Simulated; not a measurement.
# Ti2Sn2Tb2, PBE: a self-consistent calculation at fixed positions

Program: an electronic-structure code (development build), plane waves with its own PAW datasets. The cell is a known structure type with other elements put in, then strained and with its atoms displaced. It was generated, and needn't be a real material.

## Input

Lengths are in Å, energies in eV and positions fractional. Keys for the starting density, mixing and convergence are left out.

```yaml
crystal:
  lattice:
    - [4.22799, -0.010545, -0.134613]
    - [-0.010545, 4.405338, 0.028147]
    - [-0.254461, 0.053206, 7.814179]
  atoms:
    - { symbol: Ti, position: [0.788672, 0.312352, 0.98541] }
    - { symbol: Ti, position: [0.205524, 0.765608, 0.977224] }
    - { symbol: Sn, position: [0.227637, 0.235826, 0.272209] }
    - { symbol: Sn, position: [0.770878, 0.756976, 0.744631] }
    - { symbol: Tb, position: [0.264211, 0.32179, 0.653757] }
    - { symbol: Tb, position: [0.812832, 0.731943, 0.32404] }
kpoints:
  mp_grid: { grid: [4, 4, 3], shift: [0.5, 0.5, 0.5] }
magnetization:
  spin_polarized: false
scf:
  occupations: { method: fermi_dirac }
  lower_state_search: "off"
hamiltonian:
  pseudopotentials: { kind: paw }
  xc: pbe
basis:
  ecutwfc: 420
```

## Result

- Free energy: -36926.2947 eV per cell, -6154.3824 eV per atom (its zero depends on the PAW datasets)
- Energy extrapolated to zero smearing: -36925.4121 eV per cell
- Valence electrons: 90
- k-points at the start of the run: 24
- Spin: not polarised

Electrons near each atom are the smooth valence density's integral over a sphere (radii in Å: Ti 1.40, Sn 1.40, Tb 1.40). The spheres may overlap, only waves up to 11 Å⁻¹ are summed, and the values aren't ionic charges.

| Atom | Electrons |
|---|---|
| Ti 1 | 10.80 |
| Ti 2 | 10.86 |
| Sn 3 | 12.50 |
| Sn 4 | 12.61 |
| Tb 5 | 16.93 |
| Tb 6 | 16.92 |

Long-wave Fourier components of the smooth valence density, as its integral over the cell times exp(-iG·r), in electrons:

| h k l | d, Å | Re | Im |
|---|---|---|---|
| 0 0 1 | 7.802 | 2.00 | 1.46 |
| 0 1 0 | 4.405 | -9.34 | 2.08 |
| 1 0 0 | 4.221 | 11.9 | -0.99 |
| 0 0 2 | 3.901 | -15.8 | 4.34 |
| 0 1 1 | 3.857 | 3.64 | -1.66 |
| 1 0 -1 | 3.817 | -0.87 | 8.50 |
| 0 1 -1 | 3.815 | -0.77 | 6.69 |
| 1 0 1 | 3.617 | 6.03 | -1.98 |
| 1 -1 0 | 3.054 | 23.8 | -5.66 |
| 1 1 0 | 3.041 | -24.5 | 5.84 |
| 1 0 -2 | 2.961 | 14.9 | -8.01 |
| 0 1 2 | 2.939 | -17.2 | 0.29 |
| 0 1 -2 | 2.902 | 16.1 | -6.55 |
| 1 -1 -1 | 2.899 | -18.6 | -1.90 |

This state isn't known to be the ground state.
